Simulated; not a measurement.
# Y2Ir4, r2SCAN: a self-consistent calculation at fixed positions

Program: an electronic-structure code (development build), plane waves with its own PAW datasets. The cell is strained, with displaced atoms. It was generated, and needn't be a real material.

## Input

Lengths are in Å, energies in eV and positions fractional. Keys for the starting density, mixing and convergence are left out.

```yaml
crystal:
  lattice:
    - [0.11605, 3.853691, 3.811293]
    - [4.0041, 0.141589, 3.785755]
    - [4.015196, 3.839248, 0.130493]
  atoms:
    - { symbol: "Y", position: [0.012267, 0.969817, 0.034116] }
    - { symbol: "Y", position: [0.272332, 0.225904, 0.25906] }
    - { symbol: Ir, position: [0.62081, 0.59822, 0.649175] }
    - { symbol: Ir, position: [0.145409, 0.566248, 0.631471] }
    - { symbol: Ir, position: [0.587942, 0.628425, 0.121863] }
    - { symbol: Ir, position: [0.592571, 0.11078, 0.641814] }
kpoints:
  mp_grid: { grid: [4, 4, 4], shift: [0.0, 0.5, 0.5] }
magnetization:
  spin_polarized: false
scf:
  occupations: { method: fermi_dirac }
  lower_state_search: "off"
hamiltonian:
  pseudopotentials: { kind: paw }
  xc: r2scan
basis:
  ecutwfc: 500
```

## Result

- Free energy: -55518.6744 eV per cell, -9253.1124 eV per atom (its zero depends on the PAW datasets)
- Energy extrapolated to zero smearing: -55518.6031 eV per cell
- Valence electrons: 90
- k-points at the start of the run: 32
- Spin: not polarised

Electrons near each atom are the smooth valence density's integral over a sphere (radii in Å: Y 1.40, Ir 1.40). The spheres may overlap, only waves up to 11 Å⁻¹ are summed, and the values aren't ionic charges.

| Atom | Electrons |
|---|---|
| Y 1 | 8.96 |
| Y 2 | 8.92 |
| Ir 3 | 16.07 |
| Ir 4 | 16.20 |
| Ir 5 | 16.19 |
| Ir 6 | 16.22 |

Long-wave Fourier components of the smooth valence density, as its integral over the cell times exp(-iG·r), in electrons:

| h k l | d, Å | Re | Im |
|---|---|---|---|
| 1 1 1 | 4.557 | -4.93 | -16.9 |
| 1 0 0 | 4.381 | -17.3 | 4.81 |
| 0 0 1 | 4.350 | -8.61 | 12.3 |
| 0 1 0 | 4.335 | -13.3 | 8.01 |
| 0 1 1 | 3.949 | 4.46 | -0.18 |
| 1 0 1 | 3.772 | -1.47 | -1.02 |
| 1 1 0 | 3.730 | -1.50 | 0.28 |
| 1 1 2 | 2.772 | 9.24 | -1.08 |
| 1 2 1 | 2.748 | 8.09 | 3.24 |
| 2 1 1 | 2.708 | 7.29 | 4.43 |
| 1 -1 0 | 2.685 | 9.33 | 1.70 |
| 1 0 -1 | 2.677 | 8.50 | 3.35 |
| 0 1 -1 | 2.599 | 7.12 | 7.37 |
| 1 2 2 | 2.408 | 15.3 | -16.1 |

This state isn't known to be the ground state.
